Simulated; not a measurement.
# Ti4Li2O6, PBE +U: a self-consistent calculation at fixed positions

Program: an electronic-structure code (development build), plane waves with its own PAW datasets. The cell is a known structure type with other elements put in, at an estimated volume. It was generated, and needn't be a real material.

## Input

Lengths are in Å, energies in eV and positions fractional. Keys for the starting density, mixing and convergence are left out.

```yaml
crystal:
  lattice:
    - [2.74653685, 4.75714005, 0.0]
    - [-2.74653685, 4.75714005, 0.0]
    - [-2.74653685, 1.58570998, 5.66131302]
  atoms:
    - { symbol: Ti, position: [0.0, 0.5, 0.0], spin: 1.0 }
    - { symbol: Ti, position: [0.5, 0.0, 0.0], spin: 1.0 }
    - { symbol: Ti, position: [0.5, 0.5, 0.0], spin: 1.0 }
    - { symbol: Ti, position: [0.0, 0.0, 0.0], spin: 1.0 }
    - { symbol: Li, position: [0.1686, 0.6628, 0.5058], spin: 0.0 }
    - { symbol: Li, position: [0.8314, 0.3372, 0.4942], spin: 0.0 }
    - { symbol: O, position: [0.1224, 0.7552, 0.8497], spin: 0.0 }
    - { symbol: O, position: [0.1224, 0.2727, 0.8497], spin: 0.0 }
    - { symbol: O, position: [0.6049, 0.2727, 0.8497], spin: 0.0 }
    - { symbol: O, position: [0.8776, 0.2448, 0.1503], spin: 0.0 }
    - { symbol: O, position: [0.3951, 0.7273, 0.1503], spin: 0.0 }
    - { symbol: O, position: [0.8776, 0.7273, 0.1503], spin: 0.0 }
kpoints:
  mp_grid: { grid: [4, 4, 3], shift: [0.0, 0.0, 0.0] }
magnetization:
  spin_polarized: true
scf:
  occupations: { method: fermi_dirac }
  lower_state_search: full
hamiltonian:
  pseudopotentials: { kind: paw }
  xc: pbe
  hubbard:
    projectors: all-electron-ortho-atomic
    sites: [{ species: Ti, l: d, u_eff: 5.61 }]
basis:
  ecutwfc: 420
```

## Result

- Free energy: -13798.1524 eV per cell, -1149.8460 eV per atom (its zero depends on the PAW datasets)
- Energy extrapolated to zero smearing: -13798.1442 eV per cell
- Valence electrons: 90
- k-points at the start of the run: 17
- Spin: collinear
- Total spin moment of the cell: about 0.1 μB

Electrons near each atom are the smooth valence density's integral over a sphere (radii in Å: Ti 1.40, Li 1.40, O 0.95). The spheres may overlap, only waves up to 11 Å⁻¹ are summed, and the values aren't ionic charges. The spin moments are the program's own, from other spheres that don't overlap.

| Atom | Electrons | Spin moment, μB |
|---|---|---|
| Ti 1 | 13.33 | 0.20 |
| Ti 2 | 13.38 | -0.67 |
| Ti 3 | 13.33 | 0.20 |
| Ti 4 | 13.52 | 0.57 |
| Li 5 | 2.37 | 0.00 |
| Li 6 | 2.37 | 0.00 |
| O 7 | 6.05 | -0.02 |
| O 8 | 6.06 | 0.00 |
| O 9 | 6.06 | 0.00 |
| O 10 | 6.05 | -0.02 |
| O 11 | 6.06 | 0.00 |
| O 12 | 6.06 | 0.00 |

Long-wave Fourier components of the smooth valence density, as its integral over the cell times exp(-iG·r), in electrons:

| h k l | d, Å | Re | Im |
|---|---|---|---|
| 0 0 1 | 5.661 | 55.5 | 0.00 |
| 0 1 1 | 4.581 | 9.02 | 0.00 |
| 1 0 0 | 4.581 | 8.84 | 0.00 |
| 1 1 0 | 4.581 | 8.84 | 0.00 |
| 0 1 0 | 4.150 | -4.68 | 0.00 |
| 1 0 -1 | 4.150 | -4.79 | 0.00 |
| 1 1 1 | 4.150 | -4.79 | 0.00 |
| 0 1 2 | 3.168 | 7.63 | 0.00 |
| 1 0 1 | 3.168 | 7.56 | 0.00 |
| 1 1 -1 | 3.168 | 7.56 | 0.00 |
| 0 0 2 | 2.831 | 22.8 | 0.00 |
| 1 0 -2 | 2.764 | -6.14 | 0.00 |
| 1 1 2 | 2.764 | -6.14 | 0.00 |
| 0 1 -1 | 2.764 | -6.19 | 0.00 |

This state isn't known to be the ground state.
